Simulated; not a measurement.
# Re, PBE: a self-consistent calculation at fixed positions

Program: an electronic-structure code (development build), plane waves with its own PAW datasets. The system is an isolated atom, molecule or cluster in a periodic box.

## Input

Lengths are in Å, energies in eV and positions fractional. Keys for the starting density, mixing and convergence are left out.

```yaml
crystal:
  lattice:
    - [8.017637, 0.0, 0.0]
    - [0.0, 8.017637, 0.0]
    - [0.0, 0.0, 8.017637]
  atoms:
    - { symbol: Re, position: [0.5, 0.5, 0.5], spin: 5.0 }
kpoints:
  mp_grid: { grid: [1, 1, 1], shift: [0.0, 0.0, 0.0] }
magnetization:
  spin_polarized: true
scf:
  occupations: { method: gaussian, width: 0.0448 }
hamiltonian:
  pseudopotentials: { kind: paw }
  xc: pbe
basis:
  ecutwfc: 420
```

## Result

- Free energy: -10860.2914 eV per cell, -10860.2914 eV per atom (its zero depends on the PAW datasets)
- Energy extrapolated to zero smearing: -10860.2914 eV per cell
- Valence electrons: 15
- k-points at the start of the run: 1
- Spin: collinear
- Total spin moment of the cell: about 5.0 μB

Electrons near each atom are the smooth valence density's integral over a sphere (radii in Å: Re 1.40). The spheres may overlap, only waves up to 11 Å⁻¹ are summed, and the values aren't ionic charges. The spin moments are the program's own, from other spheres that don't overlap.

| Atom | Electrons | Spin moment, μB |
|---|---|---|
| Re 1 | 12.90 | 5.01 |

Long-wave Fourier components of the smooth valence density, as its integral over the cell times exp(-iG·r), in electrons:

| h k l | d, Å | Re | Im |
|---|---|---|---|
| 0 0 1 | 8.018 | -13.5 | 0.00 |
| 0 1 0 | 8.018 | -13.5 | 0.00 |
| 1 0 0 | 8.018 | -13.5 | 0.00 |
| 0 1 1 | 5.669 | 12.3 | 0.00 |
| 0 1 -1 | 5.669 | 12.3 | 0.00 |
| 1 0 1 | 5.669 | 12.3 | 0.00 |
| 1 0 -1 | 5.669 | 12.3 | 0.00 |
| 1 1 0 | 5.669 | 12.3 | 0.00 |
| 1 -1 0 | 5.669 | 12.3 | 0.00 |
| 1 1 1 | 4.629 | -11.2 | 0.00 |
| 1 1 -1 | 4.629 | -11.2 | 0.00 |
| 1 -1 1 | 4.629 | -11.2 | 0.00 |
| 1 -1 -1 | 4.629 | -11.2 | 0.00 |
| 0 0 2 | 4.009 | 10.4 | 0.00 |

This state isn't known to be the ground state.
